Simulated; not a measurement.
# IrCs2F6, a composed functional: a self-consistent calculation at fixed positions

Program: an electronic-structure code (development build), plane waves with its own PAW datasets. The cell is strained, with displaced atoms. It was generated, and needn't be a real material.

## Input

Lengths are in Å, energies in eV and positions fractional. Keys for the starting density, mixing and convergence are left out.

```yaml
crystal:
  lattice:
    - [6.320109, 0.022469, -0.031317]
    - [-3.140596, 5.543041, -0.005855]
    - [-0.025128, -0.019932, 5.100139]
  atoms:
    - { symbol: Ir, position: [0.003018, 0.004617, 0.501676] }
    - { symbol: Cs, position: [0.661545, 0.330699, 0.194211] }
    - { symbol: Cs, position: [0.321872, 0.658353, 0.792465] }
    - { symbol: F, position: [0.16321, 0.304492, 0.294111] }
    - { symbol: F, position: [0.69202, 0.849684, 0.282363] }
    - { symbol: F, position: [0.151263, 0.859314, 0.292154] }
    - { symbol: F, position: [0.299978, 0.149771, 0.721177] }
    - { symbol: F, position: [0.843327, 0.692219, 0.704471] }
    - { symbol: F, position: [0.849167, 0.146607, 0.724386] }
kpoints:
  mp_grid: { grid: [3, 3, 4], shift: [0.0, 0.0, 0.0] }
magnetization:
  spin_polarized: false
scf:
  occupations: { method: tetrahedron }
  lower_state_search: "off"
hamiltonian:
  pseudopotentials: { kind: paw }
  xc: { exchange: r2scan, correlation: pbe }
basis:
  ecutwfc: 500
```

## Result

- Free energy: -28180.3950 eV per cell, -3131.1550 eV per atom (its zero depends on the PAW datasets)
- Valence electrons: 77
- k-points at the start of the run: 19
- Spin: not polarised

Electrons near each atom are the smooth valence density's integral over a sphere (radii in Å: Ir 1.40, Cs 1.40, F 0.96). The spheres may overlap, only waves up to 11 Å⁻¹ are summed, and the values aren't ionic charges.

| Atom | Electrons |
|---|---|
| Ir 1 | 16.15 |
| Cs 2 | 6.70 |
| Cs 3 | 6.70 |
| F 4 | 6.73 |
| F 5 | 6.71 |
| F 6 | 6.74 |
| F 7 | 6.73 |
| F 8 | 6.72 |
| F 9 | 6.72 |

Long-wave Fourier components of the smooth valence density, as its integral over the cell times exp(-iG·r), in electrons:

| h k l | d, Å | Re | Im |
|---|---|---|---|
| 0 1 0 | 5.554 | 18.9 | -0.80 |
| 1 0 0 | 5.510 | 18.3 | -0.80 |
| 1 -1 0 | 5.476 | 19.6 | -0.09 |
| 0 0 1 | 5.100 | -18.8 | 0.46 |
| 0 1 -1 | 3.771 | -15.5 | -0.25 |
| 1 0 -1 | 3.766 | -14.3 | -0.18 |
| 0 1 1 | 3.742 | -13.6 | -0.96 |
| 1 -1 -1 | 3.741 | -16.1 | 0.48 |
| 1 -1 1 | 3.724 | -14.7 | -0.21 |
| 1 0 1 | 3.720 | -16.2 | 1.85 |
| 1 1 0 | 3.204 | 6.29 | -0.31 |
| 1 -2 0 | 3.185 | 6.90 | 0.61 |
| 2 -1 0 | 3.160 | 6.43 | -0.91 |
| 0 2 0 | 2.777 | -7.10 | -0.78 |

This state isn't known to be the ground state.
